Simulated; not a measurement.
# K4OCl2, PBE: a self-consistent calculation at fixed positions

Program: an electronic-structure code (development build), plane waves with its own PAW datasets. The cell is a known structure type with other elements put in, then strained and with its atoms displaced. It was generated, and needn't be a real material.

## Input

Lengths are in Å, energies in eV and positions fractional. Keys for the starting density, mixing and convergence are left out.

```yaml
crystal:
  lattice:
    - [-0.071365, 5.1419, 0.042606]
    - [5.249042, -0.071365, -0.089758]
    - [2.733, 2.466837, -8.227582]
  atoms:
    - { symbol: K, position: [0.494308, 0.988344, 0.002823] }
    - { symbol: K, position: [0.986489, 0.505784, 0.004843] }
    - { symbol: K, position: [0.170049, 0.155418, 0.690397] }
    - { symbol: K, position: [0.835051, 0.842811, 0.308669] }
    - { symbol: O, position: [0.000368, 0.002663, 0.997031] }
    - { symbol: Cl, position: [0.349812, 0.351803, 0.292019] }
    - { symbol: Cl, position: [0.633697, 0.64129, 0.71064] }
kpoints:
  mp_grid: { grid: [4, 4, 3], shift: [0.0, 0.0, 0.5] }
magnetization:
  spin_polarized: false
scf:
  occupations: { method: methfessel_paxton, width: 0.0136 }
  lower_state_search: "off"
hamiltonian:
  pseudopotentials: { kind: paw }
  xc: pbe
basis:
  ecutwfc: 420
```

## Result

- Free energy: -8885.8708 eV per cell, -1269.4101 eV per atom (its zero depends on the PAW datasets)
- Energy extrapolated to zero smearing: -8885.8708 eV per cell
- Valence electrons: 56
- k-points at the start of the run: 26
- Spin: not polarised

Electrons near each atom are the smooth valence density's integral over a sphere (radii in Å: K 1.40, O 0.95, Cl 1.28). The spheres may overlap, only waves up to 11 Å⁻¹ are summed, and the values aren't ionic charges.

| Atom | Electrons |
|---|---|
| K 1 | 7.89 |
| K 2 | 7.88 |
| K 3 | 7.85 |
| K 4 | 7.84 |
| O 5 | 5.57 |
| Cl 6 | 6.18 |
| Cl 7 | 6.18 |

Long-wave Fourier components of the smooth valence density, as its integral over the cell times exp(-iG·r), in electrons:

| h k l | d, Å | Re | Im |
|---|---|---|---|
| 0 0 1 | 8.200 | 13.2 | -0.24 |
| 0 1 1 | 5.046 | 7.01 | 0.83 |
| 0 1 0 | 4.947 | 6.65 | 0.55 |
| 1 0 0 | 4.927 | 5.66 | -0.15 |
| 1 0 1 | 4.883 | 7.90 | -0.05 |
| 0 0 2 | 4.100 | 0.29 | -0.33 |
| 0 1 2 | 3.851 | 2.45 | 0.84 |
| 1 0 -1 | 3.775 | 1.98 | 1.01 |
| 1 -1 0 | 3.722 | 14.6 | -0.39 |
| 0 1 -1 | 3.721 | 2.15 | 0.61 |
| 1 0 2 | 3.715 | 2.54 | 0.75 |
| 1 1 1 | 3.623 | 14.2 | -0.15 |
| 1 -1 -1 | 3.436 | -13.0 | -0.72 |
| 1 -1 1 | 3.344 | -11.6 | -0.01 |

This state isn't known to be the ground state.
